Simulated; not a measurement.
# InBi, PBE: a self-consistent calculation at fixed positions

Program: an electronic-structure code (development build), plane waves with its own PAW datasets. The cell is a known structure type with other elements put in, at an estimated volume, with no exact symmetry. It was generated, and needn't be a real material.

## Input

Lengths are in Å, energies in eV and positions fractional. Keys for the starting density, mixing and convergence are left out.

```yaml
crystal:
  lattice:
    - [0.03294969, 3.41986096, 3.41899253]
    - [3.44459243, 0.03412242, 3.41782081]
    - [3.43279739, 3.40689419, 0.04591747]
  atoms:
    - { symbol: In, position: [0.249857, 0.279885, 0.237184] }
    - { symbol: Bi, position: [0.997989, 0.978704, 0.004865] }
kpoints:
  mp_grid: { grid: [5, 5, 5], shift: [0.0, 0.5, 0.0] }
magnetization:
  spin_polarized: false
scf:
  occupations: { method: fermi_dirac }
  lower_state_search: "off"
hamiltonian:
  pseudopotentials: { kind: paw }
  xc: pbe
basis:
  ecutwfc: 420
```

## Result

- Free energy: -17994.2257 eV per cell, -8997.1129 eV per atom (its zero depends on the PAW datasets)
- Energy extrapolated to zero smearing: -17994.2197 eV per cell
- Valence electrons: 28
- k-points at the start of the run: 63
- Spin: not polarised

Electrons near each atom are the smooth valence density's integral over a sphere (radii in Å: In 1.40, Bi 1.40). The spheres may overlap, only waves up to 11 Å⁻¹ are summed, and the values aren't ionic charges.

| Atom | Electrons |
|---|---|
| In 1 | 11.44 |
| Bi 2 | 12.92 |

Long-wave Fourier components of the smooth valence density, as its integral over the cell times exp(-iG·r), in electrons:

| h k l | d, Å | Re | Im |
|---|---|---|---|
| 1 1 1 | 3.975 | 11.0 | 10.4 |
| 1 0 0 | 3.924 | 10.1 | -9.05 |
| 0 1 0 | 3.922 | 8.30 | -7.67 |
| 0 0 1 | 3.904 | 10.7 | -9.42 |
| 0 1 1 | 3.422 | 0.63 | 1.82 |
| 1 0 1 | 3.396 | 0.64 | -0.83 |
| 1 1 0 | 3.395 | 0.66 | 2.84 |
| 1 2 1 | 2.426 | 11.6 | -0.31 |
| 1 1 2 | 2.418 | 12.0 | 0.34 |
| 2 1 1 | 2.418 | 12.0 | 0.11 |
| 1 -1 0 | 2.403 | 11.8 | 0.42 |
| 1 0 -1 | 2.394 | 11.9 | -0.23 |
| 0 1 -1 | 2.385 | 11.5 | -0.64 |
| 1 2 2 | 2.074 | 3.42 | -3.84 |

This state isn't known to be the ground state.
